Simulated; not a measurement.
# Te2Si2K2, a composed functional: a self-consistent calculation at fixed positions

Program: an electronic-structure code (development build), plane waves with its own PAW datasets. The cell is a known structure type with other elements put in, at an estimated volume. It was generated, and needn't be a real material.

## Input

Lengths are in Å, energies in eV and positions fractional. Keys for the starting density, mixing and convergence are left out.

```yaml
crystal:
  lattice:
    - [4.779362, 0.0, 0.0]
    - [-2.389681, 4.139051, 0.0]
    - [0.0, 0.0, 8.877452]
  atoms:
    - { symbol: Te, position: [0.3333, 0.6667, 0.75] }
    - { symbol: Te, position: [0.6666, 0.3333, 0.25] }
    - { symbol: Si, position: [0.3333, 0.6667, 0.25] }
    - { symbol: Si, position: [0.6666, 0.3333, 0.75] }
    - { symbol: K, position: [0.0, 0.0, 0.0] }
    - { symbol: K, position: [0.0, 0.0, 0.5] }
kpoints:
  mp_grid: { grid: [3, 3, 1], shift: [0, 0, 0] }
magnetization:
  spin_polarized: false
scf:
  occupations: { method: methfessel_paxton, width: 0.2094 }
hamiltonian:
  pseudopotentials: { kind: paw }
  xc:
    exchange: pbe
    correlation: pbe
    exx: { coeff: 0.424, omega: 0.26 }
basis:
  ecutwfc: 420
```

## Result

The hybrid ran on the mesh above. Its free energy and density were then corrected to a 4×4×2 mesh, by adding the change that a PBE run showed between the two meshes.

- Free energy: -18325.7784 eV per cell, -3054.2964 eV per atom (its zero depends on the PAW datasets)
- Valence electrons: 58
- k-points at the start of the run: 4
- Spin: not polarised

Electrons near each atom are the smooth valence density's integral over a sphere (radii in Å: Te 1.40, Si 1.40, K 1.40). The spheres may overlap, only waves up to 11 Å⁻¹ are summed, and the values aren't ionic charges.

| Atom | Electrons |
|---|---|
| Te 1 | 14.17 |
| Te 2 | 14.17 |
| Si 3 | 2.97 |
| Si 4 | 2.97 |
| K 5 | 7.86 |
| K 6 | 7.86 |

Long-wave Fourier components of the smooth valence density, as its integral over the cell times exp(-iG·r), in electrons:

| h k l | d, Å | Re | Im |
|---|---|---|---|
| 0 0 2 | 4.439 | -15.4 | 0.00 |
| 0 1 0 | 4.139 | -1.28 | 0.00 |
| 1 0 0 | 4.139 | -1.29 | 0.00 |
| 1 -1 0 | 4.139 | -1.29 | 0.00 |
| 0 1 1 | 3.751 | -16.3 | 0.00 |
| 0 1 -1 | 3.751 | 16.3 | 0.00 |
| 1 0 1 | 3.751 | 16.3 | 0.01 |
| 1 0 -1 | 3.751 | -16.3 | -0.01 |
| 1 -1 1 | 3.751 | -16.3 | -0.01 |
| 1 -1 -1 | 3.751 | 16.3 | 0.01 |
| 0 1 2 | 3.027 | 20.6 | 0.00 |
| 0 1 -2 | 3.027 | 20.6 | 0.00 |
| 1 0 2 | 3.027 | 20.6 | 0.00 |
| 1 0 -2 | 3.027 | 20.6 | 0.00 |

This state isn't known to be the ground state.
